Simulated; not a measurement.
# F4Te4, PBE: a self-consistent calculation at fixed positions

Program: an electronic-structure code (development build), plane waves with its own PAW datasets. The cell is a crystal's, with a point defect. It was generated, and needn't be a real material.

## Input

Lengths are in Å, energies in eV and positions fractional. Keys for the starting density, mixing and convergence are left out.

```yaml
crystal:
  lattice:
    - [-5.363898, -0.048773, 0.078197]
    - [-0.078197, -0.060334, 5.476026]
    - [-2.672274, 5.363752, 2.716777]
  atoms:
    - { symbol: F, position: [0.007955, 0.022439, 0.996653] }
    - { symbol: Te, position: [0.487073, 0.524865, 0.002358] }
    - { symbol: F, position: [0.24517, 0.742244, 0.515631] }
    - { symbol: F, position: [0.768928, 0.257589, 0.504449] }
    - { symbol: Te, position: [0.25708, 0.268027, 0.496957] }
    - { symbol: F, position: [0.757586, 0.745817, 0.510162] }
    - { symbol: Te, position: [0.005922, 0.493104, 0.991441] }
    - { symbol: Te, position: [0.510688, 0.996445, 0.994341] }
kpoints:
  mp_grid: { grid: [4, 4, 4], shift: [0.5, 0.5, 0.5] }
magnetization:
  spin_polarized: false
scf:
  occupations: { method: fermi_dirac }
  lower_state_search: "off"
hamiltonian:
  pseudopotentials: { kind: paw }
  xc: pbe
basis:
  ecutwfc: 420
```

## Result

- Free energy: -31144.2631 eV per cell, -3893.0329 eV per atom (its zero depends on the PAW datasets)
- Energy extrapolated to zero smearing: -31144.1434 eV per cell
- Valence electrons: 92
- k-points at the start of the run: 32
- Spin: not polarised

Electrons near each atom are the smooth valence density's integral over a sphere (radii in Å: F 0.96, Te 1.40). The spheres may overlap, only waves up to 11 Å⁻¹ are summed, and the values aren't ionic charges.

| Atom | Electrons |
|---|---|
| F 1 | 6.58 |
| Te 2 | 14.30 |
| F 3 | 6.54 |
| F 4 | 6.54 |
| Te 5 | 13.75 |
| F 6 | 6.57 |
| Te 7 | 13.96 |
| Te 8 | 13.95 |

Long-wave Fourier components of the smooth valence density, as its integral over the cell times exp(-iG·r), in electrons:

| h k l | d, Å | Re | Im |
|---|---|---|---|
| 0 0 1 | 5.417 | 12.9 | 2.02 |
| 0 1 0 | 4.929 | -8.28 | -5.02 |
| 0 1 1 | 4.843 | -4.84 | 6.66 |
| 1 0 0 | 4.839 | -5.35 | -6.84 |
| 1 0 1 | 4.772 | -6.93 | 5.46 |
| 1 1 1 | 3.886 | 0.02 | -3.37 |
| 1 -1 0 | 3.777 | -0.12 | 5.84 |
| 1 1 0 | 3.201 | -8.50 | -0.18 |
| 1 1 2 | 3.116 | -8.21 | -3.14 |
| 1 -1 1 | 3.102 | -8.30 | 2.18 |
| 1 -1 -1 | 3.094 | -8.23 | 5.10 |
| 0 1 -1 | 3.045 | -1.33 | 4.12 |
| 1 0 -1 | 3.020 | -4.39 | 2.41 |
| 0 1 2 | 2.985 | -3.55 | -2.90 |

This state isn't known to be the ground state.
